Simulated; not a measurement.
# Sr2O5FNH3, PBE: a self-consistent calculation at fixed positions

Program: an electronic-structure code (development build), plane waves with its own PAW datasets. The cell is a crystal's, with a point defect. It was generated, and needn't be a real material.

## Input

Lengths are in Å, energies in eV and positions fractional. Keys for the starting density, mixing and convergence are left out.

```yaml
crystal:
  lattice:
    - [3.28415, 5.707951, -0.067816]
    - [-3.402204, 5.776109, -0.058054]
    - [-0.005261, -0.03916, 3.68191]
  atoms:
    - { symbol: Sr, position: [0.66377, 0.659347, 0.000671] }
    - { symbol: Sr, position: [0.318275, 0.340079, 0.027607] }
    - { symbol: O, position: [0.986499, 0.195277, 0.015391] }
    - { symbol: O, position: [0.190879, 0.806037, 0.954514] }
    - { symbol: F, position: [0.818032, 0.973711, 0.975349] }
    - { symbol: "N", position: [0.000992, 0.991801, 0.982623] }
    - { symbol: O, position: [0.464472, 0.983548, 0.509546] }
    - { symbol: O, position: [0.00311, 0.555504, 0.521366] }
    - { symbol: O, position: [0.537408, 0.453404, 0.486265] }
    - { symbol: H, position: [0.313042, 0.002592, 0.548741] }
    - { symbol: H, position: [0.003967, 0.690259, 0.463581] }
    - { symbol: H, position: [0.682758, 0.317611, 0.505558] }
kpoints:
  mp_grid: { grid: [3, 3, 5], shift: [0.0, 0.5, 0.0] }
magnetization:
  spin_polarized: false
scf:
  occupations: { method: fermi_dirac }
  lower_state_search: "off"
hamiltonian:
  pseudopotentials: { kind: paw }
  xc: pbe
basis:
  ecutwfc: 420
```

## Result

- Free energy: -11166.5933 eV per cell, -930.5494 eV per atom (its zero depends on the PAW datasets)
- Energy extrapolated to zero smearing: -11166.5355 eV per cell
- Valence electrons: 65
- k-points at the start of the run: 23
- Spin: not polarised

Electrons near each atom are the smooth valence density's integral over a sphere (radii in Å: Sr 1.40, O 0.95, F 0.96, N 1.02, H 0.66). The spheres may overlap, only waves up to 11 Å⁻¹ are summed, and the values aren't ionic charges.

| Atom | Electrons |
|---|---|
| Sr 1 | 8.02 |
| Sr 2 | 8.02 |
| O 3 | 5.84 |
| O 4 | 5.98 |
| F 5 | 6.98 |
| N 6 | 6.56 |
| O 7 | 5.83 |
| O 8 | 5.86 |
| O 9 | 5.85 |
| H 10 | 1.10 |
| H 11 | 1.16 |
| H 12 | 1.14 |

Long-wave Fourier components of the smooth valence density, as its integral over the cell times exp(-iG·r), in electrons:

| h k l | d, Å | Re | Im |
|---|---|---|---|
| 0 1 0 | 5.829 | 1.07 | 2.16 |
| 1 1 0 | 5.740 | 1.36 | 1.51 |
| 1 0 0 | 5.726 | 2.03 | 0.58 |
| 0 0 1 | 3.681 | 13.1 | 1.80 |
| 1 2 0 | 3.351 | 6.11 | -0.71 |
| 1 -1 0 | 3.343 | 8.34 | 0.35 |
| 2 1 0 | 3.292 | 7.41 | 3.04 |
| 1 1 -1 | 3.130 | 10.4 | -0.37 |
| 0 1 -1 | 3.124 | 13.1 | -1.98 |
| 1 0 -1 | 3.116 | 11.2 | -0.61 |
| 0 1 1 | 3.101 | 7.56 | 2.41 |
| 1 0 1 | 3.078 | 11.2 | 2.63 |
| 1 1 1 | 3.069 | 9.36 | 1.30 |
| 0 2 0 | 2.915 | 8.67 | 2.57 |

This state isn't known to be the ground state.
